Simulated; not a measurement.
# V4Cs6, PBE: a self-consistent calculation at fixed positions

Program: an electronic-structure code (development build), plane waves with its own PAW datasets. The cell is a slab in vacuum. It was generated, and needn't be a real material.

## Input

Lengths are in Å, energies in eV and positions fractional. Keys for the starting density, mixing and convergence are left out.

```yaml
crystal:
  lattice:
    - [8.877434, 0.0, 0.0]
    - [-2.934985, 8.460789, 0.0]
    - [0.0, 0.0, 17.654387]
  atoms:
    - { symbol: V, position: [0.9842, 0.006141, 0.13591] }
    - { symbol: V, position: [0.449139, 0.070333, 0.377922] }
    - { symbol: V, position: [0.889918, 0.725853, 0.191497] }
    - { symbol: V, position: [0.291492, 0.288772, 0.418599] }
    - { symbol: Cs, position: [0.454137, 0.363649, 0.166038] }
    - { symbol: Cs, position: [0.443933, 0.870127, 0.169612] }
    - { symbol: Cs, position: [0.853322, 0.27597, 0.269488] }
    - { symbol: Cs, position: [0.124088, 0.669506, 0.416103] }
    - { symbol: Cs, position: [0.029629, 0.460868, 0.049123] }
    - { symbol: Cs, position: [0.606523, 0.699514, 0.371908] }
kpoints:
  mp_grid: { grid: [2, 2, 1], shift: [0.0, 0.0, 0.0] }
magnetization:
  spin_polarized: false
scf:
  occupations: { method: fermi_dirac }
  lower_state_search: "off"
hamiltonian:
  pseudopotentials: { kind: paw }
  xc: pbe
basis:
  ecutwfc: 420
```

## Result

- Free energy: -45654.6285 eV per cell, -4565.4628 eV per atom (its zero depends on the PAW datasets)
- Energy extrapolated to zero smearing: -45654.0139 eV per cell
- Valence electrons: 106
- k-points at the start of the run: 4
- Spin: not polarised

Electrons near each atom are the smooth valence density's integral over a sphere (radii in Å: V 1.40, Cs 1.40). The spheres may overlap, only waves up to 11 Å⁻¹ are summed, and the values aren't ionic charges.

| Atom | Electrons |
|---|---|
| V 1 | 11.66 |
| V 2 | 11.61 |
| V 3 | 11.67 |
| V 4 | 11.58 |
| Cs 5 | 6.67 |
| Cs 6 | 6.67 |
| Cs 7 | 6.68 |
| Cs 8 | 6.67 |
| Cs 9 | 6.67 |
| Cs 10 | 6.67 |

Long-wave Fourier components of the smooth valence density, as its integral over the cell times exp(-iG·r), in electrons:

| h k l | d, Å | Re | Im |
|---|---|---|---|
| 0 0 1 | 17.654 | -5.17 | -73.8 |
| 0 0 2 | 8.827 | -9.80 | 0.86 |
| 0 1 0 | 8.461 | 4.35 | -1.26 |
| 1 0 0 | 8.387 | 3.89 | -7.37 |
| 0 1 1 | 7.630 | 2.01 | -0.23 |
| 0 1 -1 | 7.630 | -1.84 | 13.8 |
| 1 0 1 | 7.576 | 23.0 | 12.2 |
| 1 0 -1 | 7.576 | 19.5 | 14.9 |
| 1 -1 0 | 7.265 | 7.38 | -9.53 |
| 1 -1 1 | 6.718 | -6.37 | -2.32 |
| 1 -1 -1 | 6.718 | 10.9 | 11.3 |
| 0 1 2 | 6.108 | 3.65 | -10.6 |
| 0 1 -2 | 6.108 | -18.1 | -3.31 |
| 1 0 2 | 6.080 | 13.8 | -41.9 |

This state isn't known to be the ground state.
